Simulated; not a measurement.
# Ce2, PBE: a self-consistent calculation at fixed positions

Program: an electronic-structure code (development build), plane waves with its own PAW datasets. The cell is strained, with displaced atoms. It was generated, and needn't be a real material.

## Input

Lengths are in Å, energies in eV and positions fractional. Keys for the starting density, mixing and convergence are left out.

```yaml
crystal:
  lattice:
    - [1.57715086, 3.03724879, 0.01988091]
    - [1.59394079, -3.04589671, -0.01500398]
    - [-0.00826903, -0.03046549, -5.36685615]
  atoms:
    - { symbol: Ce, position: [0.07926443, 0.87454347, 0.73648643] }
    - { symbol: Ce, position: [0.90867467, 0.10809322, 0.24702896] }
kpoints:
  mp_grid: { grid: [6, 6, 4], shift: [0.0, 0.5, 0.0] }
magnetization:
  spin_polarized: false
scf:
  occupations: { method: methfessel_paxton, width: 0.2016 }
  lower_state_search: "off"
hamiltonian:
  pseudopotentials: { kind: paw }
  xc: pbe
basis:
  ecutwfc: 420
```

## Result

- Free energy: -13151.0827 eV per cell, -6575.5413 eV per atom (its zero depends on the PAW datasets)
- Energy extrapolated to zero smearing: -13151.0863 eV per cell
- Valence electrons: 24
- k-points at the start of the run: 72
- Spin: not polarised

Electrons near each atom are the smooth valence density's integral over a sphere (radii in Å: Ce 1.40). The spheres may overlap, only waves up to 11 Å⁻¹ are summed, and the values aren't ionic charges.

| Atom | Electrons |
|---|---|
| Ce 1 | 9.67 |
| Ce 2 | 9.67 |

Long-wave Fourier components of the smooth valence density, as its integral over the cell times exp(-iG·r), in electrons:

| h k l | d, Å | Re | Im |
|---|---|---|---|
| 0 0 1 | 5.367 | -0.59 | -0.03 |
| 1 -1 0 | 3.041 | 2.80 | -0.05 |
| 0 1 0 | 2.818 | 6.06 | 0.33 |
| 1 0 0 | 2.806 | 6.94 | 0.26 |
| 0 0 2 | 2.683 | -7.17 | -0.75 |
| 1 -1 -1 | 2.659 | -6.83 | 0.47 |
| 1 -1 1 | 2.633 | 6.53 | 0.23 |
| 0 1 1 | 2.498 | -4.27 | -0.46 |
| 1 0 -1 | 2.494 | -3.32 | 0.05 |
| 0 1 -1 | 2.493 | 3.92 | 0.01 |
| 1 0 1 | 2.478 | 2.86 | 0.26 |
| 1 -1 -2 | 2.024 | -0.69 | 0.08 |
| 1 -1 2 | 2.001 | -1.01 | -0.09 |
| 1 0 -2 | 1.947 | -2.12 | 0.14 |

This state isn't known to be the ground state.
